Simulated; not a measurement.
# P6N9, r2SCAN: a self-consistent calculation at fixed positions

Program: an electronic-structure code (development build), plane waves with its own PAW datasets. The cell is a crystal's, with a point defect. It was generated, and needn't be a real material.

## Input

Lengths are in Å, energies in eV and positions fractional. Keys for the starting density, mixing and convergence are left out.

```yaml
crystal:
  lattice:
    - [4.17427, 2.997682, 0.005045]
    - [4.178098, -3.00301, -0.005216]
    - [-0.072326, -3.014802, -8.524102]
  atoms:
    - { symbol: P, position: [0.504145, 0.494985, 0.005679] }
    - { symbol: P, position: [0.988383, 0.518877, 0.489619] }
    - { symbol: P, position: [0.028581, 0.929594, 0.688505] }
    - { symbol: P, position: [0.129837, 0.343068, 0.197105] }
    - { symbol: P, position: [0.455399, 0.082641, 0.810554] }
    - { symbol: P, position: [0.38787, 0.664788, 0.302863] }
    - { symbol: "N", position: [0.715333, 0.017692, 0.730552] }
    - { symbol: "N", position: [0.254855, 0.998404, 0.228632] }
    - { symbol: "N", position: [0.009154, 0.828044, 0.534193] }
    - { symbol: "N", position: [0.832612, 0.482466, 0.042329] }
    - { symbol: "N", position: [0.671619, 0.481789, 0.430132] }
    - { symbol: "N", position: [0.317095, 0.799206, 0.840094] }
    - { symbol: "N", position: [0.181819, 0.477621, 0.355459] }
    - { symbol: "N", position: [0.168233, 0.224892, 0.648557] }
    - { symbol: "N", position: [0.377533, 0.476156, 0.159001] }
kpoints:
  mp_grid: { grid: [4, 4, 2], shift: [0.5, 0.5, 0.0] }
magnetization:
  spin_polarized: false
scf:
  occupations: { method: gaussian, width: 0.1866 }
  lower_state_search: "off"
hamiltonian:
  pseudopotentials: { kind: paw }
  xc: r2scan
basis:
  ecutwfc: 500
```

## Result

- Free energy: -8019.0580 eV per cell, -534.6039 eV per atom (its zero depends on the PAW datasets)
- Energy extrapolated to zero smearing: -8019.0432 eV per cell
- Valence electrons: 75
- k-points at the start of the run: 16
- Spin: not polarised

Electrons near each atom are the smooth valence density's integral over a sphere (radii in Å: P 1.39, N 1.02). The spheres may overlap, only waves up to 11 Å⁻¹ are summed, and the values aren't ionic charges.

| Atom | Electrons |
|---|---|
| P 1 | 6.27 |
| P 2 | 6.59 |
| P 3 | 7.06 |
| P 4 | 7.05 |
| P 5 | 6.13 |
| P 6 | 7.56 |
| N 7 | 5.24 |
| N 8 | 5.34 |
| N 9 | 5.23 |
| N 10 | 5.18 |
| N 11 | 5.33 |
| N 12 | 5.31 |
| N 13 | 5.40 |
| N 14 | 5.29 |
| N 15 | 5.46 |

Long-wave Fourier components of the smooth valence density, as its integral over the cell times exp(-iG·r), in electrons:

| h k l | d, Å | Re | Im |
|---|---|---|---|
| 0 0 1 | 8.519 | -4.97 | -2.62 |
| 1 0 -1 | 4.692 | -4.09 | -2.09 |
| 0 1 0 | 4.691 | -8.01 | 0.97 |
| 0 1 1 | 4.685 | -3.12 | 18.0 |
| 1 0 0 | 4.673 | 1.96 | -12.3 |
| 0 0 2 | 4.260 | -6.28 | -2.46 |
| 1 1 0 | 4.176 | 2.43 | -1.95 |
| 1 1 -1 | 3.763 | 5.54 | -4.27 |
| 1 1 1 | 3.737 | -1.80 | -5.87 |
| 1 0 -2 | 3.712 | 6.17 | 20.7 |
| 0 1 -1 | 3.704 | -0.36 | -18.6 |
| 0 1 2 | 3.696 | -21.7 | -0.67 |
| 1 0 1 | 3.683 | -16.3 | 1.64 |
| 1 -1 -1 | 3.000 | -3.11 | 3.41 |

This state isn't known to be the ground state.
